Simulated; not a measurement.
# InPt, PBE: a self-consistent calculation at fixed positions

Program: an electronic-structure code (development build), plane waves with its own PAW datasets. The cell is a known structure type with other elements put in, at an estimated volume. It was generated, and needn't be a real material.

## Input

Lengths are in Å, energies in eV and positions fractional. Keys for the starting density, mixing and convergence are left out.

```yaml
crystal:
  lattice:
    - [2.933939, 0.0, 0.0]
    - [0.0, 2.933939, 0.0]
    - [0.0, 0.0, 3.777285]
  atoms:
    - { symbol: In, position: [0.0, 0.0, 0.0] }
    - { symbol: Pt, position: [0.5, 0.5, 0.5] }
kpoints:
  mp_grid: { grid: [6, 6, 5], shift: [0.0, 0.0, 0.0] }
magnetization:
  spin_polarized: false
scf:
  occupations: { method: fermi_dirac }
  lower_state_search: "off"
hamiltonian:
  pseudopotentials: { kind: paw }
  xc: pbe
basis:
  ecutwfc: 420
```

## Result

- Free energy: -18121.3078 eV per cell, -9060.6539 eV per atom (its zero depends on the PAW datasets)
- Energy extrapolated to zero smearing: -18121.2922 eV per cell
- Valence electrons: 31
- k-points at the start of the run: 30
- Spin: not polarised

Electrons near each atom are the smooth valence density's integral over a sphere (radii in Å: In 1.40, Pt 1.40). The spheres may overlap, only waves up to 11 Å⁻¹ are summed, and the values aren't ionic charges.

| Atom | Electrons |
|---|---|
| In 1 | 11.73 |
| Pt 2 | 17.14 |

Long-wave Fourier components of the smooth valence density, as the integral over the cell of the density times exp(-iG·r), in electrons:

| h k l | d, Å | Re | Im |
|---|---|---|---|
| 0 0 1 | 3.777 | -4.03 | 0.00 |
| 0 1 0 | 2.934 | -3.27 | 0.00 |
| 1 0 0 | 2.934 | -3.27 | 0.00 |
| 0 1 1 | 2.317 | 13.8 | 0.00 |
| 0 1 -1 | 2.317 | 13.8 | 0.00 |
| 1 0 1 | 2.317 | 13.8 | 0.00 |
| 1 0 -1 | 2.317 | 13.8 | 0.00 |
| 1 1 0 | 2.075 | 11.8 | 0.00 |
| 1 -1 0 | 2.075 | 11.8 | 0.00 |
| 0 0 2 | 1.889 | 10.0 | 0.00 |
| 1 1 1 | 1.818 | -1.21 | 0.00 |
| 1 1 -1 | 1.818 | -1.21 | 0.00 |
| 1 -1 1 | 1.818 | -1.21 | 0.00 |
| 1 -1 -1 | 1.818 | -1.21 | 0.00 |

This state isn't known to be the ground state.
